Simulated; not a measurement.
# NaOCN, a composed functional: a self-consistent calculation at fixed positions

Program: an electronic-structure code (development build), plane waves with its own PAW datasets. The cell is strained, with displaced atoms. It was generated, and needn't be a real material.

## Input

Lengths are in Å, energies in eV and positions fractional. Keys for the starting density, mixing and convergence are left out.

```yaml
crystal:
  lattice:
    - [1.121733, -3.425327, -0.041814]
    - [-0.068539, 1.858598, -2.937905]
    - [4.39448, 3.537561, 0.234773]
  atoms:
    - { symbol: Na, position: [0.44923, 0.463637, 0.502525] }
    - { symbol: O, position: [0.895292, 0.063333, 0.741816] }
    - { symbol: C, position: [0.022609, 0.991876, 0.99017] }
    - { symbol: "N", position: [0.111658, 0.920544, 0.226572] }
kpoints:
  mp_grid: { grid: [6, 6, 4], shift: [0.0, 0.0, 0.5] }
magnetization:
  spin_polarized: false
scf:
  occupations: { method: fermi_dirac }
  lower_state_search: "off"
hamiltonian:
  pseudopotentials: { kind: paw }
  xc:
    exchange: { pbe: { weight: 1.0, kappa: 0.957, mu: 0.2549 } }
    correlation: pbe
basis:
  ecutwfc: 420
```

## Result

- Free energy: -2703.3561 eV per cell, -675.8390 eV per atom (its zero depends on the PAW datasets)
- Energy extrapolated to zero smearing: -2703.3561 eV per cell
- Valence electrons: 24
- k-points at the start of the run: 72
- Spin: not polarised

Electrons near each atom are the smooth valence density's integral over a sphere (radii in Å: Na 1.40, O 0.95, C 1.06, N 1.02). The spheres may overlap, only waves up to 11 Å⁻¹ are summed, and the values aren't ionic charges.

| Atom | Electrons |
|---|---|
| Na 1 | 8.37 |
| O 2 | 5.86 |
| C 3 | 4.98 |
| N 4 | 5.21 |

Long-wave Fourier components of the smooth valence density, as its integral over the cell times exp(-iG·r), in electrons:

| h k l | d, Å | Re | Im |
|---|---|---|---|
| 0 0 1 | 5.236 | -4.37 | 1.28 |
| 1 -1 -1 | 3.013 | 2.54 | -2.87 |
| 1 0 0 | 3.011 | 1.89 | -1.92 |
| 0 1 0 | 2.977 | 2.69 | -1.47 |
| 1 0 -1 | 2.954 | 13.4 | 0.41 |
| 1 -1 0 | 2.855 | 11.7 | 0.87 |
| 0 1 1 | 2.747 | 11.5 | 2.94 |
| 0 0 2 | 2.618 | 1.05 | -1.46 |
| 0 1 -1 | 2.453 | 4.89 | 0.69 |
| 1 -1 -2 | 2.422 | 5.12 | -0.02 |
| 1 0 1 | 2.363 | 3.39 | 2.16 |
| 1 0 -2 | 2.283 | -8.50 | -2.06 |
| 1 -1 1 | 2.191 | -9.49 | -0.31 |
| 0 1 2 | 2.108 | -8.88 | -1.58 |

This state isn't known to be the ground state.
